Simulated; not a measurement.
# Rb2O4Sr2In2, r2SCAN: a self-consistent calculation at fixed positions

Program: an electronic-structure code (development build), plane waves with its own PAW datasets. The cell is a known structure type with other elements put in, at an estimated volume. It was generated, and needn't be a real material.

## Input

Lengths are in Å, energies in eV and positions fractional. Keys for the starting density, mixing and convergence are left out.

```yaml
crystal:
  lattice:
    - [5.849362, 0.0, 0.0]
    - [2.924681, -6.740767, 0.0]
    - [0.0, 0.0, -5.713894]
  atoms:
    - { symbol: Rb, position: [0.7445, 0.511, 0.75] }
    - { symbol: Rb, position: [0.2555, 0.489, 0.25] }
    - { symbol: O, position: [0.247, 0.0, 0.0] }
    - { symbol: O, position: [0.753, 0.0, 0.5] }
    - { symbol: O, position: [0.753, 0.0, 0.0] }
    - { symbol: O, position: [0.247, 0.0, 0.5] }
    - { symbol: Sr, position: [0.405, 0.19, 0.75] }
    - { symbol: Sr, position: [0.595, 0.81, 0.25] }
    - { symbol: In, position: [0.0739, 0.8522, 0.75] }
    - { symbol: In, position: [0.9261, 0.1478, 0.25] }
kpoints:
  mp_grid: { grid: [4, 3, 3], shift: [0.0, 0.0, 0.0] }
magnetization:
  spin_polarized: false
scf:
  occupations: { method: fermi_dirac, width: 0.0162 }
  lower_state_search: "off"
hamiltonian:
  pseudopotentials: { kind: paw }
  xc: r2scan
basis:
  ecutwfc: 500
```

## Result

- Free energy: -27169.0930 eV per cell, -2716.9093 eV per atom (its zero depends on the PAW datasets)
- Energy extrapolated to zero smearing: -27169.0930 eV per cell
- Valence electrons: 88
- k-points at the start of the run: 14
- Spin: not polarised

Electrons near each atom are the smooth valence density's integral over a sphere (radii in Å: Rb 1.40, O 0.95, Sr 1.40, In 1.40). The spheres may overlap, only waves up to 11 Å⁻¹ are summed, and the values aren't ionic charges.

| Atom | Electrons |
|---|---|
| Rb 1 | 7.49 |
| Rb 2 | 7.49 |
| O 3 | 5.65 |
| O 4 | 5.65 |
| O 5 | 5.65 |
| O 6 | 5.65 |
| Sr 7 | 8.17 |
| Sr 8 | 8.17 |
| In 9 | 11.43 |
| In 10 | 11.43 |

Long-wave Fourier components of the smooth valence density, as its integral over the cell times exp(-iG·r), in electrons:

| h k l | d, Å | Re | Im |
|---|---|---|---|
| 0 1 0 | 6.741 | 28.4 | 0.00 |
| 1 0 0 | 5.366 | 6.69 | 0.00 |
| 1 1 0 | 5.366 | 6.69 | 0.00 |
| 0 1 1 | 4.359 | -4.46 | 0.00 |
| 0 1 -1 | 4.359 | 4.46 | 0.00 |
| 1 0 1 | 3.912 | 4.51 | 0.00 |
| 1 0 -1 | 3.912 | -4.51 | 0.00 |
| 1 1 1 | 3.912 | -4.51 | 0.00 |
| 1 1 -1 | 3.912 | 4.51 | 0.00 |
| 1 2 0 | 3.564 | 6.25 | 0.00 |
| 1 -1 0 | 3.564 | 6.25 | 0.00 |
| 0 2 0 | 3.370 | 16.6 | 0.00 |
| 1 2 1 | 3.024 | -32.4 | 0.00 |
| 1 2 -1 | 3.024 | 32.4 | 0.00 |

This state isn't known to be the ground state.
